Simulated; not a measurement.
# Ge2CaV2, PBE with spin-orbit coupling: a self-consistent calculation at fixed positions

Program: an electronic-structure code (development build), plane waves with its own PAW datasets. The cell is a known structure type with other elements put in, at an estimated volume. It was generated, and needn't be a real material.

## Input

Lengths are in Å, energies in eV and positions fractional. Keys for the starting density, mixing and convergence are left out.

```yaml
crystal:
  lattice:
    - [0.0, 4.189766, 0.0]
    - [4.189766, 0.0, 0.0]
    - [2.094883, 2.094883, -5.398927]
  atoms:
    - { symbol: Ge, position: [0.386, 0.386, 0.228] }
    - { symbol: Ge, position: [0.614, 0.614, 0.772] }
    - { symbol: Ca, position: [0.0, 0.0, 0.0] }
    - { symbol: V, position: [0.75, 0.25, 0.5], spin: 2, spin_axis: [0.34017, 0.34017, -0.87668] }
    - { symbol: V, position: [0.25, 0.75, 0.5], spin: 2, spin_axis: [0.34017, 0.34017, -0.87668] }
kpoints:
  mp_grid: { grid: [5, 5, 4], shift: [0.5, 0.5, 0.5] }
magnetization:
  noncollinear: true
  spin_orbit: true
scf:
  occupations: { method: fermi_dirac }
hamiltonian:
  pseudopotentials: { kind: paw_fr }
  xc: pbe
basis:
  ecutwfc: 420
```

## Result

- Free energy: -16233.4715 eV per cell, -3246.6943 eV per atom (its zero depends on the PAW datasets)
- Energy extrapolated to zero smearing: -16233.3985 eV per cell
- Valence electrons: 64
- k-points at the start of the run: 30
- Spin: spinor wavefunctions, with every site's spin moment under 0.01 μB

Electrons near each atom are the smooth valence density's integral over a sphere (radii in Å: Ge 1.40, Ca 1.40, V 1.40). The spheres may overlap, only waves up to 11 Å⁻¹ are summed, and the values aren't ionic charges.

| Atom | Electrons |
|---|---|
| Ge 1 | 13.28 |
| Ge 2 | 13.28 |
| Ca 3 | 8.48 |
| V 4 | 12.17 |
| V 5 | 12.17 |

Long-wave Fourier components of the smooth valence density, as its integral over the cell times exp(-iG·r), in electrons:

| h k l | d, Å | Re | Im |
|---|---|---|---|
| 0 0 1 | 5.399 | -10.9 | 0.00 |
| 0 1 0 | 3.906 | -9.85 | 0.00 |
| 0 1 1 | 3.906 | -9.85 | 0.00 |
| 1 0 0 | 3.906 | -9.85 | 0.00 |
| 1 0 1 | 3.906 | -9.85 | 0.00 |
| 1 1 1 | 2.963 | 8.37 | 0.00 |
| 1 -1 0 | 2.963 | 8.37 | 0.00 |
| 0 1 2 | 2.730 | 15.2 | 0.00 |
| 0 1 -1 | 2.730 | 15.2 | 0.00 |
| 1 0 2 | 2.730 | 15.2 | 0.00 |
| 1 0 -1 | 2.730 | 15.2 | 0.00 |
| 0 0 2 | 2.700 | 2.76 | 0.00 |
| 1 1 0 | 2.597 | 22.1 | 0.00 |
| 1 1 2 | 2.597 | 22.1 | 0.00 |

This state isn't known to be the ground state.
